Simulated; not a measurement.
# Tl2Ga2S4, PBE: a self-consistent calculation at fixed positions

Program: an electronic-structure code (development build), plane waves with its own PAW datasets. The cell is a known structure type with other elements put in, at an estimated volume. It was generated, and needn't be a real material.

## Input

Lengths are in Å, energies in eV and positions fractional. Keys for the starting density, mixing and convergence are left out.

```yaml
crystal:
  lattice:
    - [0.0, 5.45526, 0.0]
    - [5.988481, -2.72763, 0.0]
    - [2.813048, 2.72763, -6.254917]
  atoms:
    - { symbol: Tl, position: [0.034, 0.709, 0.641] }
    - { symbol: Tl, position: [0.966, 0.291, 0.359] }
    - { symbol: Ga, position: [0.254, 0.0, 0.0] }
    - { symbol: Ga, position: [0.746, 0.0, 0.0] }
    - { symbol: S, position: [0.259, 0.219, 0.701] }
    - { symbol: S, position: [0.741, 0.781, 0.299] }
    - { symbol: S, position: [0.416, 0.74, 0.908] }
    - { symbol: S, position: [0.584, 0.26, 0.092] }
kpoints:
  mp_grid: { grid: [4, 4, 3], shift: [0.5, 0.5, 0.5] }
magnetization:
  spin_polarized: false
scf:
  occupations: { method: fermi_dirac }
  lower_state_search: "off"
hamiltonian:
  pseudopotentials: { kind: paw }
  xc: pbe
basis:
  ecutwfc: 420
```

## Result

- Free energy: -34066.8595 eV per cell, -4258.3574 eV per atom (its zero depends on the PAW datasets)
- Energy extrapolated to zero smearing: -34066.8595 eV per cell
- Valence electrons: 76
- k-points at the start of the run: 24
- Spin: not polarised

Electrons near each atom are the smooth valence density's integral over a sphere (radii in Å: Tl 1.40, Ga 1.40, S 1.32). The spheres may overlap, only waves up to 11 Å⁻¹ are summed, and the values aren't ionic charges.

| Atom | Electrons |
|---|---|
| Tl 1 | 11.12 |
| Tl 2 | 11.12 |
| Ga 3 | 12.25 |
| Ga 4 | 12.25 |
| S 5 | 5.26 |
| S 6 | 5.26 |
| S 7 | 5.30 |
| S 8 | 5.30 |

Long-wave Fourier components of the smooth valence density, as the integral over the cell of the density times exp(-iG·r), in electrons:

| h k l | d, Å | Re | Im |
|---|---|---|---|
| 0 0 1 | 6.255 | 14.8 | 0.00 |
| 0 1 0 | 5.462 | 18.6 | 0.00 |
| 0 1 1 | 5.340 | 13.0 | 0.00 |
| 1 0 1 | 4.858 | -4.85 | 0.00 |
| 1 -1 0 | 4.858 | -4.85 | 0.00 |
| 1 0 0 | 4.288 | 9.95 | 0.00 |
| 1 -1 1 | 4.288 | 9.95 | 0.00 |
| 1 0 2 | 3.503 | -9.68 | 0.00 |
| 1 -1 -1 | 3.503 | -9.68 | 0.00 |
| 0 1 -1 | 3.469 | 30.3 | 0.00 |
| 0 1 2 | 3.376 | 24.2 | 0.00 |
| 1 1 1 | 3.204 | -3.46 | 0.00 |
| 1 -2 0 | 3.204 | -3.46 | 0.00 |
| 0 0 2 | 3.127 | 13.1 | 0.00 |

This state isn't known to be the ground state.
